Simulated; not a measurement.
# AuZr, PBE: a self-consistent calculation at fixed positions

Program: an electronic-structure code (development build), plane waves with its own PAW datasets. The cell is a known structure type with other elements put in, then strained and with its atoms displaced. It was generated, and needn't be a real material.

## Input

Lengths are in Å, energies in eV and positions fractional. Keys for the starting density, mixing and convergence are left out.

```yaml
crystal:
  lattice:
    - [3.022065, -0.004128, 0.001314]
    - [-0.004128, 3.01825, 0.001775]
    - [0.001741, 0.002352, 4.014918]
  atoms:
    - { symbol: Au, position: [0.028247, 0.027092, 0.071803] }
    - { symbol: Zr, position: [0.5014, 0.552249, 0.522138] }
kpoints:
  mp_grid: { grid: [6, 6, 5], shift: [0.0, 0.0, 0.5] }
magnetization:
  spin_polarized: false
scf:
  occupations: { method: fermi_dirac, width: 0.0557 }
  lower_state_search: "off"
hamiltonian:
  pseudopotentials: { kind: paw }
  xc: pbe
basis:
  ecutwfc: 420
```

## Result

- Free energy: -17333.9302 eV per cell, -8666.9651 eV per atom (its zero depends on the PAW datasets)
- Energy extrapolated to zero smearing: -17333.9190 eV per cell
- Valence electrons: 31
- k-points at the start of the run: 92
- Spin: not polarised

Electrons near each atom are the smooth valence density's integral over a sphere (radii in Å: Au 1.40, Zr 1.40). The spheres may overlap, only waves up to 11 Å⁻¹ are summed, and the values aren't ionic charges.

| Atom | Electrons |
|---|---|
| Au 1 | 18.08 |
| Zr 2 | 10.21 |

Long-wave Fourier components of the smooth valence density, as its integral over the cell times exp(-iG·r), in electrons:

| h k l | d, Å | Re | Im |
|---|---|---|---|
| 0 0 1 | 4.015 | 5.08 | -5.18 |
| 1 0 0 | 3.022 | 5.66 | -2.04 |
| 0 1 0 | 3.018 | 6.00 | -0.07 |
| 1 0 1 | 2.416 | 11.8 | -6.09 |
| 0 1 1 | 2.414 | 11.4 | -7.36 |
| 1 0 -1 | 2.413 | 13.3 | 3.07 |
| 0 1 -1 | 2.411 | 13.2 | 1.74 |
| 1 -1 0 | 2.139 | 11.2 | 1.05 |
| 1 1 0 | 2.133 | 10.6 | -3.81 |
| 0 0 2 | 2.007 | 7.44 | -6.40 |
| 1 -1 -1 | 1.888 | 3.17 | 1.46 |
| 1 -1 1 | 1.887 | 2.87 | -3.27 |
| 1 1 1 | 1.885 | 1.89 | -3.20 |
| 1 1 -1 | 1.882 | 3.48 | 1.18 |

This state isn't known to be the ground state.
